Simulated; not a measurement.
# Ba2Hg, a composed functional: a self-consistent calculation at fixed positions

Program: an electronic-structure code (development build), plane waves with its own PAW datasets. The cell matches entry 1542139 of the Crystallography Open Database, at 0.965 times its volume per atom.

## Input

Lengths are in Å, energies in eV and positions fractional. Keys for the starting density, mixing and convergence are left out.

```yaml
crystal:
  lattice:
    - [-2.07496508, 2.07496508, 7.50445702]
    - [2.07496508, -2.07496508, 7.50445702]
    - [2.07496508, 2.07496508, -7.50445702]
  atoms:
    - { symbol: Ba, position: [0.37, 0.37, 0.0] }
    - { symbol: Ba, position: [0.63, 0.63, 0.0] }
    - { symbol: Hg, position: [0.0, 0.0, 0.0] }
kpoints:
  mp_grid: { grid: [5, 5, 6], shift: [0.0, 0.0, 0.5] }
magnetization:
  spin_polarized: false
scf:
  occupations: { method: fermi_dirac }
  lower_state_search: "off"
hamiltonian:
  pseudopotentials: { kind: paw }
  xc: { exchange: slater, correlation: pbe }
basis:
  ecutwfc: 420
```

## Result

- Free energy: -24860.2000 eV per cell, -8286.7333 eV per atom (its zero depends on the PAW datasets)
- Energy extrapolated to zero smearing: -24860.1547 eV per cell
- Valence electrons: 40
- k-points at the start of the run: 45
- Spin: not polarised

Electrons near each atom are the smooth valence density's integral over a sphere (radii in Å: Ba 1.40, Hg 1.40). The spheres may overlap, only waves up to 11 Å⁻¹ are summed, and the values aren't ionic charges.

| Atom | Electrons |
|---|---|
| Ba 1 | 7.32 |
| Ba 2 | 7.32 |
| Hg 3 | 18.56 |

Long-wave Fourier components of the smooth valence density, as its integral over the cell times exp(-iG·r), in electrons:

| h k l | d, Å | Re | Im |
|---|---|---|---|
| 1 1 -1 | 7.505 | 17.5 | 0.00 |
| 0 1 0 | 4.000 | 8.16 | 0.00 |
| 0 1 -1 | 4.000 | 8.16 | 0.00 |
| 1 0 0 | 4.000 | 8.16 | 0.00 |
| 1 0 -1 | 4.000 | 8.16 | 0.00 |
| 2 2 -2 | 3.752 | 5.18 | 0.00 |
| 1 2 -1 | 3.194 | 18.8 | 0.00 |
| 1 2 -2 | 3.194 | 18.8 | 0.00 |
| 2 1 -1 | 3.194 | 18.8 | 0.00 |
| 2 1 -2 | 3.194 | 18.8 | 0.00 |
| 0 0 1 | 2.934 | 18.7 | 0.00 |
| 1 -1 0 | 2.934 | 18.7 | 0.00 |
| 0 2 -1 | 2.733 | 10.9 | 0.00 |
| 1 1 0 | 2.733 | 10.9 | 0.00 |

This state isn't known to be the ground state.
